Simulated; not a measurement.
# Ba2Ir2F12, PBE +U: a self-consistent calculation at fixed positions

Program: an electronic-structure code (development build), plane waves with its own PAW datasets. The cell is a known structure type with other elements put in, at an estimated volume. It was generated, and needn't be a real material.

## Input

Lengths are in Å, energies in eV and positions fractional. Keys for the starting density, mixing and convergence are left out.

```yaml
crystal:
  lattice:
    - [0.0, 9.6176752, 0.0]
    - [5.5527675, 0.0, 0.0]
    - [-2.77638375, 1.60294183, 4.98286442]
  symmetry: { detect: false, time_reversal: true }
  atoms:
    - { symbol: Ba, position: [0.25, 0.25, 0.5] }
    - { symbol: Ba, position: [0.75, 0.75, 0.5] }
    - { symbol: Ir, position: [0.0, 0.0, 0.0], spin: 1.0 }
    - { symbol: Ir, position: [0.5, 0.5, 0.0], spin: 1.0 }
    - { symbol: F, position: [0.1814, 0.0566, 0.7609] }
    - { symbol: F, position: [0.6814, 0.5566, 0.7609] }
    - { symbol: F, position: [0.05715, 0.58005, 0.7609] }
    - { symbol: F, position: [0.55715, 0.08005, 0.7609] }
    - { symbol: F, position: [0.381, 0.5047, 0.7609] }
    - { symbol: F, position: [0.881, 0.0047, 0.7609] }
    - { symbol: F, position: [0.3186, 0.4434, 0.2391] }
    - { symbol: F, position: [0.8186, 0.9434, 0.2391] }
    - { symbol: F, position: [0.44285, 0.91995, 0.2391] }
    - { symbol: F, position: [0.94285, 0.41995, 0.2391] }
    - { symbol: F, position: [0.119, 0.9953, 0.2391] }
    - { symbol: F, position: [0.619, 0.4953, 0.2391] }
kpoints:
  mp_grid: { grid: [2, 4, 4], shift: [0.0, 0.0, 0.0] }
magnetization:
  spin_polarized: true
scf:
  occupations: { method: methfessel_paxton, width: 0.011 }
  lower_state_search: standard
hamiltonian:
  pseudopotentials: { kind: paw }
  xc: pbe
  hubbard:
    projectors: all-electron-ortho-atomic
    sites: [{ species: Ir, l: d, u_eff: 1.21 }]
    double_counting: amf
basis:
  ecutwfc: 420
```

## Result

- Free energy: -45470.0300 eV per cell, -2841.8769 eV per atom (its zero depends on the PAW datasets)
- Energy extrapolated to zero smearing: -45470.0300 eV per cell
- Valence electrons: 138
- k-points at the start of the run: 20
- Spin: collinear
- Total spin moment of the cell: about 0.0 μB

Electrons near each atom are the smooth valence density's integral over a sphere (radii in Å: Ba 1.40, Ir 1.40, F 0.96). The spheres may overlap, only waves up to 11 Å⁻¹ are summed, and the values aren't ionic charges. The spin moments are the program's own, from other spheres that don't overlap.

| Atom | Electrons | Spin moment, μB |
|---|---|---|
| Ba 1 | 7.79 | 0.00 |
| Ba 2 | 7.79 | 0.00 |
| Ir 3 | 15.71 | 0.54 |
| Ir 4 | 15.71 | -0.54 |
| F 5 | 6.71 | 0.03 |
| F 6 | 6.71 | -0.03 |
| F 7 | 6.70 | 0.04 |
| F 8 | 6.70 | -0.04 |
| F 9 | 6.70 | -0.04 |
| F 10 | 6.70 | 0.04 |
| F 11 | 6.71 | -0.03 |
| F 12 | 6.71 | 0.03 |
| F 13 | 6.70 | -0.04 |
| F 14 | 6.70 | 0.04 |
| F 15 | 6.70 | 0.04 |
| F 16 | 6.70 | -0.04 |

Long-wave Fourier components of the smooth valence density, as its integral over the cell times exp(-iG·r), in electrons:

| h k l | d, Å | Re | Im |
|---|---|---|---|
| 0 0 1 | 4.983 | 19.0 | 0.00 |
| 2 0 0 | 4.578 | 18.1 | 0.00 |
| 1 1 0 | 4.578 | 18.1 | 0.00 |
| 1 -1 1 | 4.578 | 18.0 | 0.00 |
| 1 1 -1 | 4.044 | 45.3 | 0.00 |
| 1 -1 0 | 4.044 | 45.3 | 0.00 |
| 2 0 1 | 4.044 | 45.4 | 0.00 |
| 2 0 -1 | 2.951 | 16.9 | 0.00 |
| 1 1 1 | 2.951 | 17.2 | 0.00 |
| 1 -1 2 | 2.951 | 17.0 | 0.00 |
| 0 2 -1 | 2.776 | -5.04 | 0.00 |
| 3 1 0 | 2.776 | -4.96 | 0.00 |
| 3 -1 1 | 2.776 | -5.09 | 0.00 |
| 1 1 -2 | 2.539 | 8.82 | 0.00 |

This state isn't known to be the ground state.
